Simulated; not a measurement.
# Li2Nb2O4, a composed functional: a self-consistent calculation at fixed positions

Program: an electronic-structure code (development build), plane waves with its own PAW datasets. The cell matches entry 1008671 of the Crystallography Open Database, at 1.045 times its volume per atom.

## Input

Lengths are in Å, energies in eV and positions fractional. Keys for the starting density, mixing and convergence are left out.

```yaml
crystal:
  lattice:
    - [1.481875, 2.566683, 0.0]
    - [-1.481875, 2.566683, 0.0]
    - [0.0, 0.0, 10.612072]
  atoms:
    - { symbol: Li, position: [0.0, 0.0, 0.0] }
    - { symbol: Li, position: [0.0, 0.0, 0.5] }
    - { symbol: Nb, position: [0.3333, 0.3334, 0.75] }
    - { symbol: Nb, position: [0.6666, 0.6667, 0.25] }
    - { symbol: O, position: [0.3333, 0.3334, 0.1285] }
    - { symbol: O, position: [0.6666, 0.6667, 0.6285] }
    - { symbol: O, position: [0.3333, 0.3334, 0.3715] }
    - { symbol: O, position: [0.6667, 0.6667, 0.8715] }
kpoints:
  mp_grid: { grid: [7, 7, 2], shift: [0.0, 0.0, 0.0] }
magnetization:
  spin_polarized: false
scf:
  occupations: { method: fermi_dirac, width: 0.0445 }
  lower_state_search: "off"
hamiltonian:
  pseudopotentials: { kind: paw }
  xc: { exchange: { rpbe: 0.43, pbe: 0.57 }, correlation: lyp }
basis:
  ecutwfc: 420
```

## Result

- Free energy: -11801.8575 eV per cell, -1475.2322 eV per atom (its zero depends on the PAW datasets)
- Energy extrapolated to zero smearing: -11801.8575 eV per cell
- Valence electrons: 56
- k-points at the start of the run: 50
- Spin: not polarised

Electrons near each atom are the smooth valence density's integral over a sphere (radii in Å: Li 1.40, Nb 1.40, O 0.95). The spheres may overlap, only waves up to 11 Å⁻¹ are summed, and the values aren't ionic charges.

| Atom | Electrons |
|---|---|
| Li 1 | 3.06 |
| Li 2 | 3.06 |
| Nb 3 | 11.75 |
| Nb 4 | 11.75 |
| O 5 | 5.76 |
| O 6 | 5.76 |
| O 7 | 5.76 |
| O 8 | 5.76 |

Long-wave Fourier components of the smooth valence density, as its integral over the cell times exp(-iG·r), in electrons:

| h k l | d, Å | Re | Im |
|---|---|---|---|
| 0 0 2 | 5.306 | -16.6 | 0.00 |
| 0 0 4 | 2.653 | -0.91 | 0.00 |
| 1 1 0 | 2.567 | -10.1 | 0.00 |
| 0 1 0 | 2.567 | -10.1 | 0.00 |
| 1 0 0 | 2.567 | -10.1 | 0.00 |
| 1 1 1 | 2.495 | 0.46 | 0.00 |
| 1 1 -1 | 2.495 | -0.46 | 0.00 |
| 0 1 1 | 2.495 | -0.46 | 0.00 |
| 0 1 -1 | 2.495 | 0.46 | 0.00 |
| 1 0 1 | 2.495 | -0.46 | 0.00 |
| 1 0 -1 | 2.495 | 0.46 | 0.00 |
| 1 1 2 | 2.311 | 8.20 | 0.00 |
| 1 1 -2 | 2.311 | 8.20 | 0.00 |
| 0 1 2 | 2.311 | 8.20 | 0.00 |

This state isn't known to be the ground state.
